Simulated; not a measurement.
# IrZr, HSE06: a self-consistent calculation at fixed positions

Program: an electronic-structure code (development build), plane waves with its own PAW datasets. The cell is a known structure type with other elements put in, then strained and with its atoms displaced. It was generated, and needn't be a real material.

## Input

Lengths are in Å, energies in eV and positions fractional. Keys for the starting density, mixing and convergence are left out.

```yaml
crystal:
  lattice:
    - [3.150181, 0.003269, 0.002049]
    - [0.003269, 3.135269, 0.005814]
    - [0.002049, 0.005814, 3.164901]
  atoms:
    - { symbol: Ir, position: [0.990552, 0.98929, 0.008145], spin: 1.0 }
    - { symbol: Zr, position: [0.510456, 0.534644, 0.490183], spin: 0.0 }
kpoints:
  mp_grid: { grid: [3, 4, 3], shift: [0, 0, 0] }
magnetization:
  spin_polarized: true
scf:
  occupations: { method: gaussian, width: 0.0111 }
hamiltonian:
  pseudopotentials: { kind: paw }
  xc: hse06
basis:
  ecutwfc: 420
```

## Result

The hybrid ran on the mesh above. Its free energy and density were then corrected to a 6×6×6 mesh, by adding the change that a PBE run showed between the two meshes.

- Free energy: -16124.2998 eV per cell, -8062.1499 eV per atom (its zero depends on the PAW datasets)
- Valence electrons: 29
- k-points at the start of the run: 19
- Spin: collinear
- Total spin moment of the cell: about -0.1 μB

Electrons near each atom are the smooth valence density's integral over a sphere (radii in Å: Ir 1.40, Zr 1.40). The spheres may overlap, only waves up to 11 Å⁻¹ are summed, and the values aren't ionic charges. The spin moments are the program's own, from other spheres that don't overlap.

| Atom | Electrons | Spin moment, μB |
|---|---|---|
| Ir 1 | 16.39 | 0.00 |
| Zr 2 | 10.46 | 0.05 |

Long-wave Fourier components of the smooth valence density, as its integral over the cell times exp(-iG·r), in electrons:

| h k l | d, Å | Re | Im |
|---|---|---|---|
| 0 0 1 | 3.165 | 4.29 | -0.95 |
| 1 0 0 | 3.150 | 4.22 | 1.05 |
| 0 1 0 | 3.135 | 4.30 | 2.09 |
| 1 0 1 | 2.234 | 10.7 | 0.04 |
| 0 1 1 | 2.232 | 10.6 | -0.48 |
| 1 0 -1 | 2.231 | 10.6 | 0.28 |
| 1 1 0 | 2.224 | 10.4 | -0.20 |
| 0 1 -1 | 2.223 | 10.4 | -0.24 |
| 1 -1 0 | 2.220 | 10.5 | 0.52 |
| 1 1 1 | 1.823 | 2.12 | 0.90 |
| 1 -1 -1 | 1.819 | 2.07 | -0.03 |
| 1 1 -1 | 1.817 | 2.12 | 1.66 |
| 1 -1 1 | 1.816 | 2.10 | -0.80 |
| 0 0 2 | 1.582 | 5.04 | -0.14 |

This state isn't known to be the ground state.
